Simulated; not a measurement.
# Sr2MoMgO6, a composed functional: a self-consistent calculation at fixed positions

Program: an electronic-structure code (development build), plane waves with its own PAW datasets. The cell is strained, with displaced atoms. It was generated, and needn't be a real material.

## Input

Lengths are in Å, energies in eV and positions fractional. Keys for the starting density, mixing and convergence are left out.

```yaml
crystal:
  lattice:
    - [0.000985, 5.421484, -0.003492]
    - [5.426344, 0.000625, -0.012574]
    - [2.720742, 2.712914, -3.842795]
  atoms:
    - { symbol: Sr, position: [0.250441, 0.740898, 0.500369] }
    - { symbol: Sr, position: [0.749831, 0.250352, 0.506277] }
    - { symbol: Mo, position: [0.996696, 0.002469, 0.998826] }
    - { symbol: Mg, position: [0.497832, 0.507927, 0.995983] }
    - { symbol: O, position: [0.249973, 0.237245, 0.517786] }
    - { symbol: O, position: [0.756641, 0.76149, 0.490114] }
    - { symbol: O, position: [0.219504, 0.271642, 0.995034] }
    - { symbol: O, position: [0.793224, 0.745163, 0.986273] }
    - { symbol: O, position: [0.280449, 0.787457, 0.985494] }
    - { symbol: O, position: [0.72331, 0.215165, 0.01929] }
kpoints:
  mp_grid: { grid: [4, 4, 5], shift: [0.0, 0.0, 0.5] }
magnetization:
  spin_polarized: false
scf:
  occupations: { method: fermi_dirac }
  lower_state_search: "off"
hamiltonian:
  pseudopotentials: { kind: paw }
  xc: { exchange: r2scan, correlation: pbe }
basis:
  ecutwfc: 500
```

## Result

- Free energy: -17427.7019 eV per cell, -1742.7702 eV per atom (its zero depends on the PAW datasets)
- Energy extrapolated to zero smearing: -17427.7019 eV per cell
- Valence electrons: 80
- k-points at the start of the run: 42
- Spin: not polarised

Electrons near each atom are the smooth valence density's integral over a sphere (radii in Å: Sr 1.40, Mo 1.40, Mg 1.40, O 0.95). The spheres may overlap, only waves up to 11 Å⁻¹ are summed, and the values aren't ionic charges.

| Atom | Electrons |
|---|---|
| Sr 1 | 8.10 |
| Sr 2 | 8.09 |
| Mo 3 | 14.31 |
| Mg 4 | 10.43 |
| O 5 | 5.87 |
| O 6 | 5.86 |
| O 7 | 5.86 |
| O 8 | 5.88 |
| O 9 | 5.86 |
| O 10 | 5.85 |

Long-wave Fourier components of the smooth valence density, as its integral over the cell times exp(-iG·r), in electrons:

| h k l | d, Å | Re | Im |
|---|---|---|---|
| 0 1 1 | 4.438 | 2.67 | 0.07 |
| 1 0 1 | 4.429 | 3.68 | -0.06 |
| 1 0 0 | 4.425 | 2.53 | -0.03 |
| 0 1 0 | 4.421 | 3.76 | 0.29 |
| 1 1 1 | 3.836 | 15.0 | -0.47 |
| 0 0 1 | 3.835 | 15.4 | 1.23 |
| 1 -1 0 | 3.835 | 14.8 | 1.09 |
| 1 1 2 | 2.717 | 13.1 | 0.05 |
| 1 -1 -1 | 2.715 | 12.6 | -0.07 |
| 0 2 1 | 2.713 | 13.8 | 0.12 |
| 2 0 1 | 2.711 | 14.2 | 0.44 |
| 1 -1 1 | 2.709 | 12.9 | 1.68 |
| 1 1 0 | 2.707 | 12.6 | 0.77 |
| 0 1 2 | 2.316 | -2.91 | -0.03 |

This state isn't known to be the ground state.
